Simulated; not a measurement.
# CsF6Nb, r2SCAN +U: a self-consistent calculation at fixed positions

Program: an electronic-structure code (development build), plane waves with its own PAW datasets. The cell is disordered. It was generated, and needn't be a real material.

## Input

Lengths are in Å, energies in eV and positions fractional. Keys for the starting density, mixing and convergence are left out.

```yaml
crystal:
  lattice:
    - [5.413578, -1.245816, -1.094575]
    - [-0.370764, 5.676483, 1.48525]
    - [-0.840791, 0.280122, 5.209973]
  atoms:
    - { symbol: Cs, position: [0.718911, 0.491351, 0.016445] }
    - { symbol: F, position: [0.071296, 0.342481, 0.618835] }
    - { symbol: F, position: [0.219376, 0.688459, 0.818646] }
    - { symbol: F, position: [0.163674, 0.950527, 0.895406] }
    - { symbol: F, position: [0.270482, 0.651072, 0.505428] }
    - { symbol: F, position: [0.47284, 0.911164, 0.163059] }
    - { symbol: F, position: [0.727884, 0.045536, 0.73652] }
    - { symbol: Nb, position: [0.211106, 0.089112, 0.400176] }
kpoints:
  mp_grid: { grid: [4, 4, 4], shift: [0.0, 0.0, 0.5] }
magnetization:
  spin_polarized: false
scf:
  occupations: { method: fermi_dirac, width: 0.0137 }
  lower_state_search: "off"
hamiltonian:
  pseudopotentials: { kind: paw }
  xc: r2scan
  hubbard:
    projectors: all-electron-ortho-atomic
    sites: [{ species: Nb, l: d, u_eff: 0.51 }]
basis:
  ecutwfc: 500
```

## Result

- Free energy: -15094.4518 eV per cell, -1886.8065 eV per atom (its zero depends on the PAW datasets)
- Energy extrapolated to zero smearing: -15094.4487 eV per cell
- Valence electrons: 64
- k-points at the start of the run: 32
- Spin: not polarised

Electrons near each atom are the smooth valence density's integral over a sphere (radii in Å: Cs 1.40, F 0.96, Nb 1.40). The spheres may overlap, only waves up to 11 Å⁻¹ are summed, and the values aren't ionic charges.

| Atom | Electrons |
|---|---|
| Cs 1 | 6.67 |
| F 2 | 6.56 |
| F 3 | 6.55 |
| F 4 | 6.55 |
| F 5 | 6.54 |
| F 6 | 6.56 |
| F 7 | 6.57 |
| Nb 8 | 10.43 |

Eigenvalues of the Hubbard occupation matrices (for one spin):

- Nb 8 4d: 0.09 0.13 0.20 0.24 0.90

Long-wave Fourier components of the smooth valence density, as the integral over the cell of the density times exp(-iG·r), in electrons:

| h k l | d, Å | Re | Im |
|---|---|---|---|
| 0 1 0 | 5.428 | 10.6 | 4.01 |
| 1 0 0 | 5.142 | 3.33 | -19.1 |
| 0 0 1 | 4.819 | -2.63 | 9.33 |
| 1 -1 0 | 4.276 | -11.7 | 2.78 |
| 1 -1 -1 | 4.153 | 6.05 | -5.56 |
| 1 0 -1 | 4.150 | -5.33 | 1.68 |
| 0 1 1 | 4.081 | 0.31 | 4.77 |
| 1 1 0 | 3.356 | 4.36 | -9.39 |
| 0 1 -1 | 3.263 | 3.26 | 9.63 |
| 1 0 1 | 3.105 | -5.29 | 18.0 |
| 1 -2 -1 | 2.820 | -8.38 | 9.27 |
| 1 1 -1 | 2.817 | 14.3 | -10.6 |
| 2 -1 -1 | 2.757 | 6.83 | 5.35 |
| 0 2 0 | 2.714 | 8.24 | -3.92 |

This state isn't known to be the ground state.
